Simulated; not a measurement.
# Ca4I2P2, PBE: a self-consistent calculation at fixed positions

Program: an electronic-structure code (development build), plane waves with its own PAW datasets. The cell is strained, with displaced atoms. It was generated, and needn't be a real material.

## Input

Lengths are in Å, energies in eV and positions fractional. Keys for the starting density, mixing and convergence are left out.

```yaml
crystal:
  lattice:
    - [6.693887, 3.840421, -0.056806]
    - [-2.152453, 3.703862, -0.079289]
    - [2.250588, 1.134156, 7.344193]
  atoms:
    - { symbol: Ca, position: [0.275153, 0.537866, 0.68205] }
    - { symbol: Ca, position: [0.772646, 0.022724, 0.687463] }
    - { symbol: Ca, position: [0.216433, 0.992973, 0.288135] }
    - { symbol: Ca, position: [0.735648, 0.465769, 0.313791] }
    - { symbol: I, position: [0.003412, 0.033634, 0.013485] }
    - { symbol: I, position: [0.516849, 0.507463, 0.992016] }
    - { symbol: P, position: [0.019123, 0.517045, 0.479831] }
    - { symbol: P, position: [0.517186, 0.96509, 0.498146] }
kpoints:
  mp_grid: { grid: [3, 4, 3], shift: [0.0, 0.0, 0.5] }
magnetization:
  spin_polarized: false
scf:
  occupations: { method: fermi_dirac, width: 0.0107 }
  lower_state_search: "off"
hamiltonian:
  pseudopotentials: { kind: paw }
  xc: pbe
basis:
  ecutwfc: 420
```

## Result

- Free energy: -23815.6147 eV per cell, -2976.9518 eV per atom (its zero depends on the PAW datasets)
- Energy extrapolated to zero smearing: -23815.6147 eV per cell
- Valence electrons: 84
- k-points at the start of the run: 19
- Spin: not polarised

Electrons near each atom are the smooth valence density's integral over a sphere (radii in Å: Ca 1.40, I 1.40, P 1.39). The spheres may overlap, only waves up to 11 Å⁻¹ are summed, and the values aren't ionic charges.

| Atom | Electrons |
|---|---|
| Ca 1 | 8.42 |
| Ca 2 | 8.41 |
| Ca 3 | 8.45 |
| Ca 4 | 8.46 |
| I 5 | 15.16 |
| I 6 | 15.14 |
| P 7 | 4.53 |
| P 8 | 4.51 |

Long-wave Fourier components of the smooth valence density, as the integral over the cell of the density times exp(-iG·r), in electrons:

| h k l | d, Å | Re | Im |
|---|---|---|---|
| 0 0 1 | 7.359 | 9.25 | -1.69 |
| 1 0 0 | 7.319 | 0.95 | 1.44 |
| 1 0 1 | 6.280 | -0.51 | -3.38 |
| 1 0 -1 | 4.522 | 0.53 | 3.42 |
| 0 1 0 | 4.282 | -0.06 | -1.57 |
| 1 0 2 | 3.808 | -3.09 | -0.43 |
| 2 0 1 | 3.791 | 19.9 | -2.71 |
| 0 1 -1 | 3.762 | 2.62 | -1.16 |
| 1 1 0 | 3.706 | 25.8 | -4.52 |
| 1 -1 0 | 3.685 | 17.9 | 2.59 |
| 0 0 2 | 3.679 | 9.74 | -1.90 |
| 2 0 0 | 3.659 | 4.04 | -4.25 |
| 0 1 1 | 3.643 | -0.88 | -4.13 |
| 1 -1 1 | 3.581 | 4.97 | -1.30 |

This state isn't known to be the ground state.
